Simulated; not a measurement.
# P2K4Be, r2SCAN: a self-consistent calculation at fixed positions

Program: an electronic-structure code (development build), plane waves with its own PAW datasets. The cell is strained, with displaced atoms. It was generated, and needn't be a real material.

## Input

Lengths are in Å, energies in eV and positions fractional. Keys for the starting density, mixing and convergence are left out.

```yaml
crystal:
  lattice:
    - [5.564345, -0.005076, 0.023923]
    - [-2.786569, 4.853311, -0.019935]
    - [0.038795, -3.247647, 8.362286]
  atoms:
    - { symbol: P, position: [0.086726, 0.186406, 0.246961] }
    - { symbol: P, position: [0.933519, 0.834276, 0.741694] }
    - { symbol: K, position: [0.400515, 0.765756, 0.123177] }
    - { symbol: K, position: [0.626696, 0.253117, 0.870947] }
    - { symbol: K, position: [0.241619, 0.449661, 0.617973] }
    - { symbol: K, position: [0.807092, 0.574342, 0.39905] }
    - { symbol: Be, position: [0.009507, 0.992421, 0.995676] }
kpoints:
  mp_grid: { grid: [4, 4, 2], shift: [0.0, 0.0, 0.0] }
magnetization:
  spin_polarized: false
scf:
  occupations: { method: gaussian, width: 0.0116 }
  lower_state_search: "off"
hamiltonian:
  pseudopotentials: { kind: paw }
  xc: r2scan
basis:
  ecutwfc: 500
```

## Result

- Free energy: -7784.7708 eV per cell, -1112.1101 eV per atom (its zero depends on the PAW datasets)
- Energy extrapolated to zero smearing: -7784.7708 eV per cell
- Valence electrons: 48
- k-points at the start of the run: 20
- Spin: not polarised

Electrons near each atom are the smooth valence density's integral over a sphere (radii in Å: P 1.39, K 1.40, Be 1.31). The spheres may overlap, only waves up to 11 Å⁻¹ are summed, and the values aren't ionic charges.

| Atom | Electrons |
|---|---|
| P 1 | 4.40 |
| P 2 | 4.43 |
| K 3 | 7.84 |
| K 4 | 7.84 |
| K 5 | 7.85 |
| K 6 | 7.87 |
| Be 7 | 1.87 |

Long-wave Fourier components of the smooth valence density, as the integral over the cell of the density times exp(-iG·r), in electrons:

| h k l | d, Å | Re | Im |
|---|---|---|---|
| 0 0 1 | 8.357 | 0.41 | 0.90 |
| 0 1 -1 | 4.765 | 4.83 | -0.06 |
| 1 0 0 | 4.741 | 0.18 | -0.01 |
| 1 -1 0 | 4.735 | 0.39 | -0.08 |
| 1 -1 1 | 4.521 | -4.46 | 1.39 |
| 0 1 0 | 4.519 | -7.49 | 0.74 |
| 1 0 -1 | 4.492 | -6.97 | 0.70 |
| 0 0 2 | 4.178 | -3.38 | -0.71 |
| 0 1 -2 | 3.842 | -11.5 | 1.57 |
| 1 0 1 | 3.833 | -8.42 | -0.29 |
| 1 -1 -1 | 3.809 | -8.83 | 0.41 |
| 1 -1 2 | 3.495 | 16.3 | -2.30 |
| 0 1 1 | 3.481 | 15.5 | -1.57 |
| 1 0 -2 | 3.466 | 15.2 | -0.94 |

This state isn't known to be the ground state.
